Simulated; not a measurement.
# Ba2B2O6Mg, PBE: a self-consistent calculation at fixed positions

Program: an electronic-structure code (development build), plane waves with its own PAW datasets. The cell is a slab in vacuum. It was generated, and needn't be a real material.

## Input

Lengths are in Å, energies in eV and positions fractional. Keys for the starting density, mixing and convergence are left out.

```yaml
crystal:
  lattice:
    - [6.392244, 0.0, 0.0]
    - [-2.315095, -4.867071, 0.0]
    - [0.0, 0.0, 20.42802006]
  atoms:
    - { symbol: Ba, position: [0.641705, 0.265711, 0.41609515] }
    - { symbol: Ba, position: [0.17772, 0.044237, 0.5328387] }
    - { symbol: B, position: [0.161752, 0.52451, 0.45618252] }
    - { symbol: B, position: [0.663165, 0.786628, 0.494399] }
    - { symbol: O, position: [0.196212, 0.780672, 0.42445649] }
    - { symbol: O, position: [0.198929, 0.326026, 0.42307273] }
    - { symbol: O, position: [0.094157, 0.502647, 0.51925906] }
    - { symbol: O, position: [0.627404, 0.540182, 0.52765132] }
    - { symbol: O, position: [0.732466, 0.809528, 0.43023809] }
    - { symbol: O, position: [0.633492, 0.99214, 0.5275284] }
    - { symbol: Mg, position: [0.800563, 0.357115, 0.58390485] }
kpoints:
  mp_grid: { grid: [3, 4, 1], shift: [0.5, 0.0, 0.0] }
magnetization:
  spin_polarized: false
scf:
  occupations: { method: fermi_dirac, width: 0.0659 }
  lower_state_search: "off"
hamiltonian:
  pseudopotentials: { kind: paw }
  xc: pbe
efield:
  axis: 3
  dipole_correction: true
basis:
  ecutwfc: 420
```

## Result

- Free energy: -17548.3541 eV per cell, -1595.3049 eV per atom (its zero depends on the PAW datasets)
- Energy extrapolated to zero smearing: -17548.3200 eV per cell
- Valence electrons: 72
- k-points at the start of the run: 7
- Spin: not polarised

Electrons near each atom are the smooth valence density's integral over a sphere (radii in Å: Ba 1.40, B 1.15, O 0.95, Mg 1.40). The spheres may overlap, only waves up to 11 Å⁻¹ are summed, and the values aren't ionic charges.

| Atom | Electrons |
|---|---|
| Ba 1 | 7.34 |
| Ba 2 | 7.37 |
| B 3 | 5.25 |
| B 4 | 5.21 |
| O 5 | 5.68 |
| O 6 | 5.75 |
| O 7 | 5.87 |
| O 8 | 5.79 |
| O 9 | 5.78 |
| O 10 | 5.83 |
| Mg 11 | 8.97 |

Long-wave Fourier components of the smooth valence density, as the integral over the cell of the density times exp(-iG·r), in electrons:

| h k l | d, Å | Re | Im |
|---|---|---|---|
| 0 0 1 | 20.428 | -66.0 | -4.21 |
| 0 0 2 | 10.214 | 49.9 | 6.54 |
| 0 0 3 | 6.809 | -28.9 | -5.76 |
| 1 0 0 | 5.772 | 1.44 | 7.26 |
| 1 0 1 | 5.555 | -5.56 | -4.70 |
| 1 0 -1 | 5.555 | 3.05 | -7.75 |
| 0 0 4 | 5.107 | 8.52 | 1.90 |
| 1 0 2 | 5.025 | 8.26 | 1.27 |
| 1 0 -2 | 5.025 | -6.82 | 5.87 |
| 1 -1 0 | 4.900 | -7.19 | -0.74 |
| 0 1 0 | 4.867 | -6.09 | -4.55 |
| 1 -1 1 | 4.765 | 7.67 | -2.54 |
| 1 -1 -1 | 4.765 | 4.27 | 2.76 |
| 0 1 1 | 4.734 | 8.17 | 1.91 |

This state isn't known to be the ground state.
